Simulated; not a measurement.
# Ni2HfSn, a composed functional: a self-consistent calculation at fixed positions

Program: an electronic-structure code (development build), plane waves with its own PAW datasets. The cell is a known structure type with other elements put in, then strained and with its atoms displaced. It was generated, and needn't be a real material.

## Input

Lengths are in Å, energies in eV and positions fractional. Keys for the starting density, mixing and convergence are left out.

```yaml
crystal:
  lattice:
    - [0.077225, 3.133643, 3.225058]
    - [3.225531, 0.031497, 3.270785]
    - [3.226751, 3.180591, 0.030278]
  atoms:
    - { symbol: Ni, position: [0.244315, 0.240151, 0.310485] }
    - { symbol: Ni, position: [0.786083, 0.771531, 0.707042] }
    - { symbol: Hf, position: [0.475734, 0.515332, 0.438317] }
    - { symbol: Sn, position: [0.959491, 0.997987, 0.009073] }
kpoints:
  mp_grid: { grid: [5, 5, 5], shift: [0.5, 0.0, 0.0] }
magnetization:
  spin_polarized: false
scf:
  occupations: { method: fermi_dirac }
  lower_state_search: "off"
hamiltonian:
  pseudopotentials: { kind: paw }
  xc:
    exchange: { pbe: { weight: 1.0, kappa: 1.039, mu: 0.2017 } }
    correlation: pbesol
basis:
  ecutwfc: 420
```

## Result

- Free energy: -33417.7728 eV per cell, -8354.4432 eV per atom (its zero depends on the PAW datasets)
- Energy extrapolated to zero smearing: -33417.7409 eV per cell
- Valence electrons: 76
- k-points at the start of the run: 63
- Spin: not polarised

Electrons near each atom are the smooth valence density's integral over a sphere (radii in Å: Ni 1.38, Hf 1.40, Sn 1.40). The spheres may overlap, only waves up to 11 Å⁻¹ are summed, and the values aren't ionic charges.

| Atom | Electrons |
|---|---|
| Ni 1 | 17.81 |
| Ni 2 | 17.77 |
| Hf 3 | 24.11 |
| Sn 4 | 12.50 |

Long-wave Fourier components of the smooth valence density, as the integral over the cell of the density times exp(-iG·r), in electrons:

| h k l | d, Å | Re | Im |
|---|---|---|---|
| 1 1 1 | 3.733 | -5.54 | -7.01 |
| 0 0 1 | 3.687 | -18.1 | -7.44 |
| 0 1 0 | 3.683 | -6.98 | 1.90 |
| 1 0 0 | 3.614 | -6.15 | -0.95 |
| 1 1 0 | 3.232 | -0.73 | 6.99 |
| 0 1 1 | 3.186 | -1.40 | 7.36 |
| 1 0 1 | 3.141 | -3.44 | 15.1 |
| 1 2 1 | 2.296 | 41.9 | 0.93 |
| 1 1 2 | 2.265 | 35.8 | 6.07 |
| 0 1 -1 | 2.258 | 39.3 | -5.61 |
| 2 1 1 | 2.247 | 38.7 | 3.94 |
| 1 0 -1 | 2.243 | 39.6 | -2.20 |
| 1 -1 0 | 2.209 | 41.4 | 3.38 |
| 2 2 1 | 1.956 | -3.20 | -4.19 |

This state isn't known to be the ground state. Spin polarisation was switched off, and a magnetic state may lie much lower.
